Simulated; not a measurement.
# TbRu3B2, PBE: a self-consistent calculation at fixed positions

Program: an electronic-structure code (development build), plane waves with its own PAW datasets. The cell is strained, with displaced atoms. It was generated, and needn't be a real material.

## Input

Lengths are in Å, energies in eV and positions fractional. Keys for the starting density, mixing and convergence are left out.

```yaml
crystal:
  lattice:
    - [5.509529, -0.012315, -0.012684]
    - [-2.76543, 4.797005, 0.016429]
    - [-0.006948, 0.00638, 3.025442]
  atoms:
    - { symbol: Tb, position: [0.996315, 0.009977, 0.005814] }
    - { symbol: Ru, position: [0.477847, 0.990467, 0.502554] }
    - { symbol: Ru, position: [0.522485, 0.520296, 0.498856] }
    - { symbol: Ru, position: [0.002527, 0.494819, 0.491554] }
    - { symbol: B, position: [0.339596, 0.665364, 0.022815] }
    - { symbol: B, position: [0.663206, 0.335955, 0.996061] }
kpoints:
  mp_grid: { grid: [4, 4, 6], shift: [0.0, 0.5, 0.0] }
magnetization:
  spin_polarized: false
scf:
  occupations: { method: fermi_dirac }
  lower_state_search: "off"
hamiltonian:
  pseudopotentials: { kind: paw }
  xc: pbe
basis:
  ecutwfc: 420
```

## Result

- Free energy: -27889.1672 eV per cell, -4648.1945 eV per atom (its zero depends on the PAW datasets)
- Energy extrapolated to zero smearing: -27888.7648 eV per cell
- Valence electrons: 73
- k-points at the start of the run: 48
- Spin: not polarised

Electrons near each atom are the smooth valence density's integral over a sphere (radii in Å: Tb 1.40, Ru 1.40, B 1.15). The spheres may overlap, only waves up to 11 Å⁻¹ are summed, and the values aren't ionic charges.

| Atom | Electrons |
|---|---|
| Tb 1 | 16.97 |
| Ru 2 | 15.46 |
| Ru 3 | 15.52 |
| Ru 4 | 15.46 |
| B 5 | 3.19 |
| B 6 | 3.10 |

Long-wave Fourier components of the smooth valence density, as its integral over the cell times exp(-iG·r), in electrons:

| h k l | d, Å | Re | Im |
|---|---|---|---|
| 0 1 0 | 4.791 | 0.06 | 1.07 |
| 1 -1 0 | 4.785 | 0.21 | 0.74 |
| 1 0 0 | 4.767 | 0.19 | 0.19 |
| 0 0 1 | 3.025 | -14.6 | -1.05 |
| 1 -2 0 | 2.768 | 4.11 | -0.28 |
| 1 1 0 | 2.758 | 4.04 | -4.72 |
| 2 -1 0 | 2.755 | 4.03 | 5.01 |
| 1 -1 -1 | 2.564 | 17.1 | 1.29 |
| 0 1 1 | 2.563 | 17.3 | -1.58 |
| 1 0 -1 | 2.557 | 17.2 | 1.17 |
| 0 1 -1 | 2.553 | 17.0 | -2.23 |
| 1 0 1 | 2.552 | 16.9 | -0.44 |
| 1 -1 1 | 2.550 | 17.4 | 1.17 |
| 0 2 0 | 2.395 | 30.7 | -1.65 |

This state isn't known to be the ground state.
